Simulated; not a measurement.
# Ce2Ag2Ge2, r2SCAN: a self-consistent calculation at fixed positions

Program: an electronic-structure code (development build), plane waves with its own PAW datasets. The cell is a slab in vacuum. It was generated, and needn't be a real material.

## Input

Lengths are in Å, energies in eV and positions fractional. Keys for the starting density, mixing and convergence are left out.

```yaml
crystal:
  lattice:
    - [4.642285, 0.0, 0.0]
    - [2.37252, 4.059203, 0.0]
    - [0.0, 0.0, 22.85211596]
  atoms:
    - { symbol: Ce, position: [0.990875, 0.026637, 0.3719568] }
    - { symbol: Ce, position: [0.014799, 0.017607, 0.53278587] }
    - { symbol: Ag, position: [0.401758, 0.389883, 0.6280432] }
    - { symbol: Ag, position: [0.734672, 0.694953, 0.45941266] }
    - { symbol: Ge, position: [0.386569, 0.301501, 0.44052508] }
    - { symbol: Ge, position: [0.727404, 0.67651, 0.59501065] }
kpoints:
  mp_grid: { grid: [5, 5, 1], shift: [0.0, 0.0, 0.0] }
magnetization:
  spin_polarized: false
scf:
  occupations: { method: cold, width: 0.0637 }
  lower_state_search: standard
hamiltonian:
  pseudopotentials: { kind: paw }
  xc: r2scan
efield:
  axis: 3
  dipole_correction: true
basis:
  ecutwfc: 500
```

## Result

- Free energy: -36992.6160 eV per cell, -6165.4360 eV per atom (its zero depends on the PAW datasets)
- Energy extrapolated to zero smearing: -36992.6131 eV per cell
- Valence electrons: 90
- k-points at the start of the run: 13
- Spin: not polarised

Electrons near each atom are the smooth valence density's integral over a sphere (radii in Å: Ce 1.40, Ag 1.40, Ge 1.40). The spheres may overlap, only waves up to 11 Å⁻¹ are summed, and the values aren't ionic charges.

| Atom | Electrons |
|---|---|
| Ce 1 | 9.26 |
| Ce 2 | 9.26 |
| Ag 3 | 17.99 |
| Ag 4 | 18.24 |
| Ge 5 | 13.04 |
| Ge 6 | 12.91 |

Long-wave Fourier components of the smooth valence density, as the integral over the cell of the density times exp(-iG·r), in electrons:

| h k l | d, Å | Re | Im |
|---|---|---|---|
| 0 0 1 | 22.852 | -75.4 | 5.54 |
| 0 0 2 | 11.426 | 40.1 | -6.21 |
| 0 0 3 | 7.617 | -3.16 | -0.42 |
| 0 0 4 | 5.713 | -19.0 | 12.4 |
| 0 0 5 | 4.570 | 21.7 | -24.2 |
| 0 1 0 | 4.059 | -12.0 | 2.08 |
| 1 1 0 | 4.052 | -10.0 | 10.0 |
| 1 0 0 | 4.008 | -10.5 | 9.84 |
| 0 1 1 | 3.997 | 9.50 | -15.6 |
| 0 1 -1 | 3.997 | 9.10 | 7.84 |
| 1 1 1 | 3.990 | 6.22 | -7.16 |
| 1 1 -1 | 3.990 | 15.8 | -5.72 |
| 1 0 1 | 3.948 | 9.44 | -19.8 |
| 1 0 -1 | 3.948 | 6.59 | -1.05 |

This state isn't known to be the ground state. Spin polarisation was switched off, and a magnetic state may lie much lower.
